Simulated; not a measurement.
# In2Au, PBE: a self-consistent calculation at fixed positions

Program: an electronic-structure code (development build), plane waves with its own PAW datasets. The cell is a crystal's, with a point defect. It was generated, and needn't be a real material.

## Input

Lengths are in Å, energies in eV and positions fractional. Keys for the starting density, mixing and convergence are left out.

```yaml
crystal:
  lattice:
    - [0.114198, 3.41578, 3.154646]
    - [3.36552, -0.008235, 3.277078]
    - [3.254965, 3.427657, 0.102321]
  atoms:
    - { symbol: In, position: [0.025156, 0.002102, 0.992217] }
    - { symbol: In, position: [0.241716, 0.244367, 0.27619] }
    - { symbol: Au, position: [0.760381, 0.747349, 0.754912] }
kpoints:
  mp_grid: { grid: [5, 5, 5], shift: [0.0, 0.0, 0.5] }
magnetization:
  spin_polarized: false
scf:
  occupations: { method: fermi_dirac }
  lower_state_search: "off"
hamiltonian:
  pseudopotentials: { kind: paw }
  xc: pbe
basis:
  ecutwfc: 420
```

## Result

- Free energy: -24344.7509 eV per cell, -8114.9170 eV per atom (its zero depends on the PAW datasets)
- Energy extrapolated to zero smearing: -24344.7309 eV per cell
- Valence electrons: 45
- k-points at the start of the run: 63
- Spin: not polarised

Electrons near each atom are the smooth valence density's integral over a sphere (radii in Å: In 1.40, Au 1.40). The spheres may overlap, only waves up to 11 Å⁻¹ are summed, and the values aren't ionic charges.

| Atom | Electrons |
|---|---|
| In 1 | 11.64 |
| In 2 | 11.49 |
| Au 3 | 17.83 |

Long-wave Fourier components of the smooth valence density, as its integral over the cell times exp(-iG·r), in electrons:

| h k l | d, Å | Re | Im |
|---|---|---|---|
| 0 1 0 | 3.880 | 9.20 | 4.86 |
| 1 1 1 | 3.867 | 8.61 | -6.07 |
| 0 0 1 | 3.698 | 7.78 | 5.41 |
| 1 0 0 | 3.680 | 10.0 | 3.44 |
| 1 0 1 | 3.426 | -12.9 | 1.27 |
| 0 1 1 | 3.247 | -12.4 | 1.50 |
| 1 1 0 | 3.159 | -12.3 | -1.44 |
| 1 1 2 | 2.358 | 20.5 | -2.82 |
| 1 -1 0 | 2.355 | 20.6 | -1.47 |
| 1 2 1 | 2.348 | 20.6 | -1.60 |
| 0 1 -1 | 2.329 | 20.3 | 1.20 |
| 2 1 1 | 2.315 | 20.0 | -2.99 |
| 1 0 -1 | 2.189 | 18.6 | -0.22 |
| 1 -1 1 | 2.057 | 4.94 | 1.98 |

This state isn't known to be the ground state.
